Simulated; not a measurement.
# O6Ti2B2, r2SCAN: a self-consistent calculation at fixed positions

Program: an electronic-structure code (development build), plane waves with its own PAW datasets. The cell is strained, with displaced atoms. It was generated, and needn't be a real material.

## Input

Lengths are in Å, energies in eV and positions fractional. Keys for the starting density, mixing and convergence are left out.

```yaml
crystal:
  lattice:
    - [2.353817, 3.918081, 0.024598]
    - [-2.270525, 3.869992, -0.026476]
    - [0.026708, -2.597178, 4.85957]
  atoms:
    - { symbol: O, position: [0.952082, 0.248062, 0.748366] }
    - { symbol: O, position: [0.553602, 0.959892, 0.750825] }
    - { symbol: O, position: [0.240528, 0.555159, 0.751186] }
    - { symbol: O, position: [0.057088, 0.741833, 0.259287] }
    - { symbol: O, position: [0.457697, 0.066052, 0.262313] }
    - { symbol: O, position: [0.748959, 0.45121, 0.241356] }
    - { symbol: Ti, position: [0.980406, 0.001658, 0.987218] }
    - { symbol: Ti, position: [0.501317, 0.494463, 0.511276] }
    - { symbol: B, position: [0.262167, 0.230416, 0.743421] }
    - { symbol: B, position: [0.7531, 0.732944, 0.236141] }
kpoints:
  mp_grid: { grid: [5, 5, 4], shift: [0.5, 0.5, 0.0] }
magnetization:
  spin_polarized: false
scf:
  occupations: { method: fermi_dirac }
  lower_state_search: "off"
hamiltonian:
  pseudopotentials: { kind: paw }
  xc: r2scan
basis:
  ecutwfc: 500
```

## Result

- Free energy: -8744.7027 eV per cell, -874.4703 eV per atom (its zero depends on the PAW datasets)
- Energy extrapolated to zero smearing: -8744.5569 eV per cell
- Valence electrons: 66
- k-points at the start of the run: 51
- Spin: not polarised

Electrons near each atom are the smooth valence density's integral over a sphere (radii in Å: O 0.95, Ti 1.40, B 1.15). The spheres may overlap, only waves up to 11 Å⁻¹ are summed, and the values aren't ionic charges.

| Atom | Electrons |
|---|---|
| O 1 | 5.98 |
| O 2 | 6.08 |
| O 3 | 5.99 |
| O 4 | 5.97 |
| O 5 | 5.92 |
| O 6 | 6.06 |
| Ti 7 | 11.67 |
| Ti 8 | 11.71 |
| B 9 | 5.52 |
| B 10 | 5.52 |

Long-wave Fourier components of the smooth valence density, as its integral over the cell times exp(-iG·r), in electrons:

| h k l | d, Å | Re | Im |
|---|---|---|---|
| 0 0 1 | 4.858 | -0.35 | 1.40 |
| 1 0 0 | 3.887 | 0.06 | 1.19 |
| 0 1 0 | 3.784 | -0.23 | -0.98 |
| 1 1 -1 | 3.762 | 0.09 | -0.94 |
| 0 1 -1 | 3.493 | 9.05 | -0.84 |
| 1 0 -1 | 3.487 | 9.48 | 1.06 |
| 1 1 0 | 3.433 | 9.25 | 2.14 |
| 1 0 1 | 2.723 | 18.4 | 1.62 |
| 1 1 -2 | 2.661 | 19.3 | 0.39 |
| 0 1 1 | 2.649 | 17.3 | 0.99 |
| 0 0 2 | 2.429 | -12.8 | 0.57 |
| 0 1 -2 | 2.365 | 0.60 | -2.53 |
| 1 0 -2 | 2.337 | -0.89 | -0.82 |
| 1 1 1 | 2.332 | 0.30 | 0.86 |

This state isn't known to be the ground state.
